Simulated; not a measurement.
# Al2HgS4, Hartree-Fock: a self-consistent calculation at fixed positions

Program: an electronic-structure code (development build), plane waves with its own PAW datasets. The cell is a known structure type with other elements put in, then strained and with its atoms displaced. It was generated, and needn't be a real material.

## Input

Lengths are in Å, energies in eV and positions fractional. Keys for the starting density, mixing and convergence are left out.

```yaml
crystal:
  lattice:
    - [-0.153335, 5.720519, 0.026029]
    - [5.076602, -0.153335, -0.118752]
    - [2.573354, 2.759105, -5.366134]
  atoms:
    - { symbol: Al, position: [0.734914, 0.242634, 0.517582] }
    - { symbol: Hg, position: [0.972716, 0.980297, 0.019858] }
    - { symbol: S, position: [0.425082, 0.420951, 0.70708] }
    - { symbol: S, position: [0.562481, 0.115145, 0.294761] }
    - { symbol: S, position: [0.814874, 0.835698, 0.754392] }
    - { symbol: S, position: [0.15102, 0.601277, 0.273663] }
    - { symbol: Al, position: [0.497213, 0.494602, 0.010125] }
kpoints:
  mp_grid: { grid: [2, 3, 2], shift: [0, 0, 0] }
magnetization:
  spin_polarized: false
scf:
  occupations: { method: gaussian, width: 0.0358 }
hamiltonian:
  pseudopotentials: { kind: paw }
  xc: hf
basis:
  ecutwfc: 420
```

## Result

The hybrid ran on the mesh above. Its free energy and density were then corrected to a 4×4×4 mesh, by adding the change that a PBE run showed between the two meshes.

- Free energy: -18293.1010 eV per cell, -2613.3001 eV per atom (its zero depends on the PAW datasets)
- Valence electrons: 50
- k-points at the start of the run: 8
- Spin: not polarised

Electrons near each atom are the smooth valence density's integral over a sphere (radii in Å: Al 1.40, Hg 1.40, S 1.32). The spheres may overlap, only waves up to 11 Å⁻¹ are summed, and the values aren't ionic charges.

| Atom | Electrons |
|---|---|
| Al 1 | 2.38 |
| Hg 2 | 18.45 |
| S 3 | 5.51 |
| S 4 | 5.48 |
| S 5 | 5.69 |
| S 6 | 5.46 |
| Al 7 | 2.71 |

Long-wave Fourier components of the smooth valence density, as its integral over the cell times exp(-iG·r), in electrons:

| h k l | d, Å | Re | Im |
|---|---|---|---|
| 0 0 1 | 5.316 | 13.6 | -1.93 |
| 1 0 0 | 5.048 | 10.8 | 4.39 |
| 1 0 1 | 5.018 | 12.7 | -0.57 |
| 0 1 1 | 4.654 | 13.6 | 1.27 |
| 0 1 0 | 4.498 | 12.7 | 2.04 |
| 1 -1 0 | 3.902 | 15.1 | 0.92 |
| 1 1 1 | 3.689 | 14.8 | 1.54 |
| 1 -1 -1 | 3.205 | 14.9 | -8.93 |
| 1 -1 1 | 3.089 | 13.9 | 9.99 |
| 1 1 2 | 3.070 | 13.9 | -10.2 |
| 1 0 -1 | 3.021 | 15.3 | 4.32 |
| 1 0 2 | 3.002 | 13.1 | -0.49 |
| 1 1 0 | 2.992 | 11.6 | 13.2 |
| 0 1 2 | 2.966 | 12.5 | -1.25 |

This state isn't known to be the ground state.
